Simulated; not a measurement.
# O8Zn2Ag4Ge2, r2SCAN: a self-consistent calculation at fixed positions

Program: an electronic-structure code (development build), plane waves with its own PAW datasets. The cell is disordered. It was generated, and needn't be a real material.

## Input

Lengths are in Å, energies in eV and positions fractional. Keys for the starting density, mixing and convergence are left out.

```yaml
crystal:
  lattice:
    - [7.386062, -0.098134, 0.315063]
    - [-0.505605, 5.507689, -0.846646]
    - [0.391136, -0.808218, 5.852113]
  atoms:
    - { symbol: O, position: [0.191057, 0.899263, 0.316527] }
    - { symbol: O, position: [0.000273, 0.529078, 0.734852] }
    - { symbol: Zn, position: [0.398811, 0.117592, 0.99757] }
    - { symbol: Zn, position: [0.345917, 0.219137, 0.580902] }
    - { symbol: O, position: [0.08569, 0.301475, 0.878812] }
    - { symbol: O, position: [0.789011, 0.802788, 0.786616] }
    - { symbol: O, position: [0.620073, 0.63253, 0.561757] }
    - { symbol: O, position: [0.487124, 0.443266, 0.303513] }
    - { symbol: Ag, position: [0.295235, 0.719476, 0.608198] }
    - { symbol: Ag, position: [0.669261, 0.788283, 0.186042] }
    - { symbol: Ge, position: [0.321452, 0.583508, 0.029373] }
    - { symbol: Ge, position: [0.751159, 0.275616, 0.081114] }
    - { symbol: O, position: [0.02359, 0.957084, 0.720002] }
    - { symbol: O, position: [0.937656, 0.913469, 0.416397] }
    - { symbol: Ag, position: [0.080014, 0.290369, 0.292675] }
    - { symbol: Ag, position: [0.730809, 0.246102, 0.597735] }
kpoints:
  mp_grid: { grid: [3, 4, 3], shift: [0.5, 0.5, 0.0] }
magnetization:
  spin_polarized: false
scf:
  occupations: { method: cold, width: 0.2841 }
  lower_state_search: "off"
hamiltonian:
  pseudopotentials: { kind: paw }
  xc: r2scan
basis:
  ecutwfc: 500
```

## Result

- Free energy: -50191.0783 eV per cell, -3136.9424 eV per atom (its zero depends on the PAW datasets)
- Energy extrapolated to zero smearing: -50191.0604 eV per cell
- Valence electrons: 176
- k-points at the start of the run: 18
- Spin: not polarised

Electrons near each atom are the smooth valence density's integral over a sphere (radii in Å: O 0.95, Zn 1.40, Ag 1.40, Ge 1.40). The spheres may overlap, only waves up to 11 Å⁻¹ are summed, and the values aren't ionic charges.

| Atom | Electrons |
|---|---|
| O 1 | 5.42 |
| O 2 | 5.31 |
| Zn 3 | 11.06 |
| Zn 4 | 10.95 |
| O 5 | 5.37 |
| O 6 | 5.28 |
| O 7 | 5.34 |
| O 8 | 5.49 |
| Ag 9 | 17.93 |
| Ag 10 | 17.86 |
| Ge 11 | 12.60 |
| Ge 12 | 12.48 |
| O 13 | 5.26 |
| O 14 | 5.31 |
| Ag 15 | 17.89 |
| Ag 16 | 17.84 |

Long-wave Fourier components of the smooth valence density, as the integral over the cell of the density times exp(-iG·r), in electrons:

| h k l | d, Å | Re | Im |
|---|---|---|---|
| 1 0 0 | 7.324 | -5.76 | -4.84 |
| 0 0 1 | 5.647 | -10.7 | -5.03 |
| 0 1 0 | 5.337 | -5.42 | -12.6 |
| 1 0 1 | 4.661 | -1.14 | 5.61 |
| 0 1 -1 | 4.574 | 0.47 | -0.96 |
| 1 -1 0 | 4.492 | -1.33 | 19.7 |
| 1 0 -1 | 4.304 | -12.9 | 1.93 |
| 1 1 0 | 4.154 | 10.4 | -5.45 |
| 1 -1 1 | 4.142 | 16.8 | -12.2 |
| 2 0 0 | 3.662 | -30.9 | -1.34 |
| 1 1 -1 | 3.661 | -5.14 | -9.88 |
| 0 1 1 | 3.427 | -5.98 | -1.12 |
| 2 0 1 | 3.195 | -21.6 | -1.71 |
| 2 -1 0 | 3.142 | 1.64 | 11.9 |

This state isn't known to be the ground state.
